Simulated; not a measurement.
# Pd3YbB, PBEsol: a self-consistent calculation at fixed positions

Program: an electronic-structure code (development build), plane waves with its own PAW datasets. The cell is strained, with displaced atoms. It was generated, and needn't be a real material.

## Input

Lengths are in Å, energies in eV and positions fractional. Keys for the starting density, mixing and convergence are left out.

```yaml
crystal:
  lattice:
    - [4.120287, 0.02145, 0.049212]
    - [0.02145, 3.921617, 0.009208]
    - [0.049212, 0.009208, 4.038319]
  atoms:
    - { symbol: Pd, position: [0.995109, 0.502906, 0.50589] }
    - { symbol: Pd, position: [0.487441, 0.007207, 0.495586] }
    - { symbol: Pd, position: [0.50502, 0.495284, 0.994675] }
    - { symbol: Yb, position: [0.995271, 0.991174, 0.00799] }
    - { symbol: B, position: [0.500559, 0.492438, 0.492192] }
kpoints:
  mp_grid: { grid: [5, 5, 5], shift: [0.0, 0.0, 0.5] }
magnetization:
  spin_polarized: false
scf:
  occupations: { method: fermi_dirac }
  lower_state_search: "off"
hamiltonian:
  pseudopotentials: { kind: paw }
  xc: pbesol
basis:
  ecutwfc: 420
```

## Result

- Free energy: -34550.9946 eV per cell, -6910.1989 eV per atom (its zero depends on the PAW datasets)
- Energy extrapolated to zero smearing: -34550.8911 eV per cell
- Valence electrons: 81
- k-points at the start of the run: 63
- Spin: not polarised

Electrons near each atom are the smooth valence density's integral over a sphere (radii in Å: Pd 1.40, Yb 1.40, B 1.15). The spheres may overlap, only waves up to 11 Å⁻¹ are summed, and the values aren't ionic charges.

| Atom | Electrons |
|---|---|
| Pd 1 | 17.81 |
| Pd 2 | 17.95 |
| Pd 3 | 17.86 |
| Yb 4 | 22.37 |
| B 5 | 3.84 |

Long-wave Fourier components of the smooth valence density, as its integral over the cell times exp(-iG·r), in electrons:

| h k l | d, Å | Re | Im |
|---|---|---|---|
| 1 0 0 | 4.119 | 3.15 | 0.35 |
| 0 0 1 | 4.037 | 3.11 | -0.46 |
| 0 1 0 | 3.921 | 3.11 | 0.17 |
| 1 0 1 | 2.919 | 6.02 | 0.99 |
| 1 1 0 | 2.855 | 5.99 | 0.89 |
| 1 0 -1 | 2.849 | 6.00 | 1.74 |
| 1 -1 0 | 2.825 | 6.08 | -3.08 |
| 0 1 1 | 2.819 | 6.02 | -0.90 |
| 0 1 -1 | 2.807 | 5.95 | 2.73 |
| 1 1 1 | 2.353 | 40.4 | 1.02 |
| 1 -1 1 | 2.329 | 39.9 | 0.20 |
| 1 1 -1 | 2.310 | 39.5 | 2.01 |
| 1 -1 -1 | 2.300 | 39.4 | 1.21 |
| 2 0 0 | 2.060 | 35.7 | 1.92 |

This state isn't known to be the ground state.
